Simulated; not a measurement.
# Ag8Eu4, PBE: a self-consistent calculation at fixed positions

Program: an electronic-structure code (development build), plane waves with its own PAW datasets. The cell matches entry 1509794 of the Crystallography Open Database, at 1.000 times its volume per atom.

## Input

Lengths are in Å, energies in eV and positions fractional. Keys for the starting density, mixing and convergence are left out.

```yaml
crystal:
  lattice:
    - [0.0, 0.0, 8.21453294]
    - [4.78472795, 0.0, 0.0]
    - [0.0, 7.53357166, 0.0]
  atoms:
    - { symbol: Ag, position: [0.17, 0.0, 0.06], spin: 0.0 }
    - { symbol: Ag, position: [0.67, 0.5, 0.56], spin: 0.0 }
    - { symbol: Ag, position: [0.17, 0.0, 0.44], spin: 0.0 }
    - { symbol: Ag, position: [0.67, 0.5, 0.94], spin: 0.0 }
    - { symbol: Ag, position: [0.33, 0.5, 0.44], spin: 0.0 }
    - { symbol: Ag, position: [0.83, 0.0, 0.94], spin: 0.0 }
    - { symbol: Ag, position: [0.33, 0.5, 0.06], spin: 0.0 }
    - { symbol: Ag, position: [0.83, 0.0, 0.56], spin: 0.0 }
    - { symbol: Eu, position: [0.04, 0.5, 0.75], spin: 7.0 }
    - { symbol: Eu, position: [0.54, 0.0, 0.25], spin: 7.0 }
    - { symbol: Eu, position: [0.46, 0.0, 0.75], spin: 7.0 }
    - { symbol: Eu, position: [0.96, 0.5, 0.25], spin: 7.0 }
kpoints:
  mp_grid: { grid: [3, 4, 3], shift: [0.0, 0.5, 0.0] }
magnetization:
  spin_polarized: true
scf:
  occupations: { method: gaussian, width: 0.1184 }
  lower_state_search: "off"
hamiltonian:
  pseudopotentials: { kind: paw }
  xc: pbe
basis:
  ecutwfc: 420
```

## Result

- Free energy: -95793.9424 eV per cell, -7982.8285 eV per atom (its zero depends on the PAW datasets)
- Energy extrapolated to zero smearing: -95793.9110 eV per cell
- Valence electrons: 220
- k-points at the start of the run: 8
- Spin: collinear

Electrons near each atom are the smooth valence density's integral over a sphere (radii in Å: Ag 1.40, Eu 1.40). The spheres may overlap, only waves up to 11 Å⁻¹ are summed, and the values aren't ionic charges. The spin moments are the program's own, from other spheres that don't overlap.

| Atom | Electrons | Spin moment, μB |
|---|---|---|
| Ag 1 | 18.10 | 0.02 |
| Ag 2 | 18.10 | 0.02 |
| Ag 3 | 18.10 | 0.02 |
| Ag 4 | 18.10 | 0.02 |
| Ag 5 | 18.10 | 0.02 |
| Ag 6 | 18.10 | 0.02 |
| Ag 7 | 18.10 | 0.02 |
| Ag 8 | 18.10 | 0.02 |
| Eu 9 | 14.76 | 6.85 |
| Eu 10 | 14.76 | 6.85 |
| Eu 11 | 14.76 | 6.85 |
| Eu 12 | 14.76 | 6.85 |

Long-wave Fourier components of the smooth valence density, as its integral over the cell times exp(-iG·r), in electrons:

| h k l | d, Å | Re | Im |
|---|---|---|---|
| 1 0 1 | 5.552 | -29.3 | 0.00 |
| 1 0 -1 | 5.552 | 29.3 | 0.00 |
| 1 1 0 | 4.135 | 11.4 | 0.00 |
| 1 -1 0 | 4.135 | 11.4 | 0.00 |
| 2 0 0 | 4.107 | -22.3 | 0.00 |
| 0 0 2 | 3.767 | 38.7 | 0.00 |
| 2 1 1 | 2.880 | -48.4 | 0.00 |
| 2 1 -1 | 2.880 | 48.4 | 0.00 |
| 2 -1 1 | 2.880 | -48.4 | 0.00 |
| 2 -1 -1 | 2.880 | 48.4 | 0.00 |
| 1 1 2 | 2.784 | 68.7 | 0.00 |
| 1 1 -2 | 2.784 | 68.7 | 0.00 |
| 1 -1 2 | 2.784 | 68.7 | 0.00 |
| 1 -1 -2 | 2.784 | 68.7 | 0.00 |

This state isn't known to be the ground state.
